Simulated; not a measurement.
# Pt4Sr2Cd8, r2SCAN: a self-consistent calculation at fixed positions

Program: an electronic-structure code (development build), plane waves with its own PAW datasets. The cell matches entry 4334059 of the Crystallography Open Database, at 1.037 times its volume per atom.

## Input

Lengths are in Å, energies in eV and positions fractional. Keys for the starting density, mixing and convergence are left out.

```yaml
crystal:
  lattice:
    - [8.33515518, 0.0, 0.0]
    - [0.0, 8.33515518, 0.0]
    - [0.0, 0.0, 4.53620704]
  atoms:
    - { symbol: Pt, position: [0.27937, 0.27937, 0.0] }
    - { symbol: Pt, position: [0.22063, 0.77937, 0.5] }
    - { symbol: Pt, position: [0.72063, 0.72063, 0.0] }
    - { symbol: Pt, position: [0.77937, 0.22063, 0.5] }
    - { symbol: Sr, position: [0.0, 0.0, 0.0] }
    - { symbol: Sr, position: [0.5, 0.5, 0.5] }
    - { symbol: Cd, position: [0.84397, 0.40724, 0.0] }
    - { symbol: Cd, position: [0.09276, 0.34397, 0.5] }
    - { symbol: Cd, position: [0.15603, 0.59276, 0.0] }
    - { symbol: Cd, position: [0.90724, 0.65603, 0.5] }
    - { symbol: Cd, position: [0.34397, 0.09276, 0.5] }
    - { symbol: Cd, position: [0.59276, 0.15603, 0.0] }
    - { symbol: Cd, position: [0.65603, 0.90724, 0.5] }
    - { symbol: Cd, position: [0.40724, 0.84397, 0.0] }
kpoints:
  mp_grid: { grid: [2, 2, 4], shift: [0.0, 0.0, 0.5] }
magnetization:
  spin_polarized: false
scf:
  occupations: { method: fermi_dirac }
  lower_state_search: "off"
hamiltonian:
  pseudopotentials: { kind: paw }
  xc: r2scan
basis:
  ecutwfc: 500
```

## Result

- Free energy: -123410.1504 eV per cell, -8815.0107 eV per atom (its zero depends on the PAW datasets)
- Energy extrapolated to zero smearing: -123410.0716 eV per cell
- Valence electrons: 252
- k-points at the start of the run: 6
- Spin: not polarised

Electrons near each atom are the smooth valence density's integral over a sphere (radii in Å: Pt 1.40, Sr 1.40, Cd 1.40). The spheres may overlap, only waves up to 11 Å⁻¹ are summed, and the values aren't ionic charges.

| Atom | Electrons |
|---|---|
| Pt 1 | 16.99 |
| Pt 2 | 16.99 |
| Pt 3 | 16.99 |
| Pt 4 | 16.99 |
| Sr 5 | 7.97 |
| Sr 6 | 7.97 |
| Cd 7 | 18.80 |
| Cd 8 | 18.80 |
| Cd 9 | 18.80 |
| Cd 10 | 18.80 |
| Cd 11 | 18.80 |
| Cd 12 | 18.80 |
| Cd 13 | 18.80 |
| Cd 14 | 18.80 |

Long-wave Fourier components of the smooth valence density, as its integral over the cell times exp(-iG·r), in electrons:

| h k l | d, Å | Re | Im |
|---|---|---|---|
| 1 1 0 | 5.894 | -48.6 | 0.00 |
| 1 -1 0 | 5.894 | -48.6 | 0.00 |
| 0 2 0 | 4.168 | -38.3 | 0.00 |
| 2 0 0 | 4.168 | -38.3 | 0.00 |
| 0 1 1 | 3.984 | -15.2 | 0.00 |
| 0 1 -1 | 3.984 | -15.2 | 0.00 |
| 1 0 1 | 3.984 | -15.2 | 0.00 |
| 1 0 -1 | 3.984 | -15.2 | 0.00 |
| 1 2 0 | 3.728 | 2.95 | 0.00 |
| 1 -2 0 | 3.728 | -2.95 | 0.00 |
| 2 1 0 | 3.728 | 2.95 | 0.00 |
| 2 -1 0 | 3.728 | -2.95 | 0.00 |
| 1 1 1 | 3.595 | 5.92 | 0.00 |
| 1 1 -1 | 3.595 | 5.92 | 0.00 |

This state isn't known to be the ground state.
